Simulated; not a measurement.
# TbO2, PBE +U with spin-orbit coupling: a self-consistent calculation at fixed positions

Program: an electronic-structure code (development build), plane waves with its own PAW datasets. The cell is a known structure type with other elements put in, at an estimated volume, with no exact symmetry. It was generated, and needn't be a real material.

## Input

Lengths are in Å, energies in eV and positions fractional. Keys for the starting density, mixing and convergence are left out.

```yaml
crystal:
  lattice:
    - [0.0, 2.63364417, 2.63364417]
    - [2.63364417, 0.0, 2.63364417]
    - [2.63364417, 2.63364417, 0.0]
  atoms:
    - { symbol: Tb, position: [0.017356237, 0.986529459, 0.985971332] }
    - { symbol: O, position: [0.241733701, 0.241814506, 0.255626998] }
    - { symbol: O, position: [0.731353549, 0.75491259, 0.739901358] }
kpoints:
  mp_grid: { grid: [6, 6, 6], shift: [0.0, 0.0, 0.0] }
magnetization:
  noncollinear: true
  spin_orbit: true
scf:
  occupations: { method: fermi_dirac, width: 0.0218 }
hamiltonian:
  pseudopotentials: { kind: paw_fr }
  xc: pbe
  hubbard:
    projectors: all-electron-ortho-atomic
    sites: [{ species: Tb, l: f, u_eff: 4.49 }]
basis:
  ecutwfc: 420
```

## Result

- Free energy: -11086.8217 eV per cell, -3695.6072 eV per atom (its zero depends on the PAW datasets)
- Energy extrapolated to zero smearing: -11086.8165 eV per cell
- Valence electrons: 31
- k-points at the start of the run: 112
- Spin: spinor wavefunctions, with every site's spin moment under 0.01 μB

Electrons near each atom are the smooth valence density's integral over a sphere (radii in Å: Tb 1.40, O 0.95). The spheres may overlap, only waves up to 11 Å⁻¹ are summed, and the values aren't ionic charges.

| Atom | Electrons |
|---|---|
| Tb 1 | 17.07 |
| O 2 | 5.65 |
| O 3 | 5.66 |

Eigenvalues of the Hubbard occupation matrices (spin and orbital together):

- Tb 1 4f: 0.02 0.02 0.02 0.02 0.06 0.06 0.96 0.96 0.99 0.99 0.99 0.99 0.99 0.99

Long-wave Fourier components of the smooth valence density, as its integral over the cell times exp(-iG·r), in electrons:

| h k l | d, Å | Re | Im |
|---|---|---|---|
| 0 0 1 | 3.041 | 11.2 | 1.02 |
| 0 1 0 | 3.041 | 12.0 | 0.99 |
| 1 0 0 | 3.041 | 11.3 | -1.29 |
| 1 1 1 | 3.041 | 12.0 | 0.79 |
| 0 1 1 | 2.634 | 1.99 | 1.58 |
| 1 0 1 | 2.634 | 2.20 | -1.03 |
| 1 1 0 | 2.634 | 2.17 | -1.03 |
| 0 1 -1 | 1.862 | 12.2 | -0.04 |
| 1 0 -1 | 1.862 | 12.1 | -0.94 |
| 1 1 2 | 1.862 | 12.1 | 1.69 |
| 1 2 1 | 1.862 | 12.1 | 1.65 |
| 1 -1 0 | 1.862 | 12.1 | -0.90 |
| 2 1 1 | 1.862 | 12.1 | 0.74 |
| 0 1 2 | 1.588 | 5.21 | 1.33 |

A later search on this cell and these settings reached a state 1804 meV per atom lower, so the state above isn't the ground state. An open f shell has many self-consistent states, and a run often ends in a higher one.
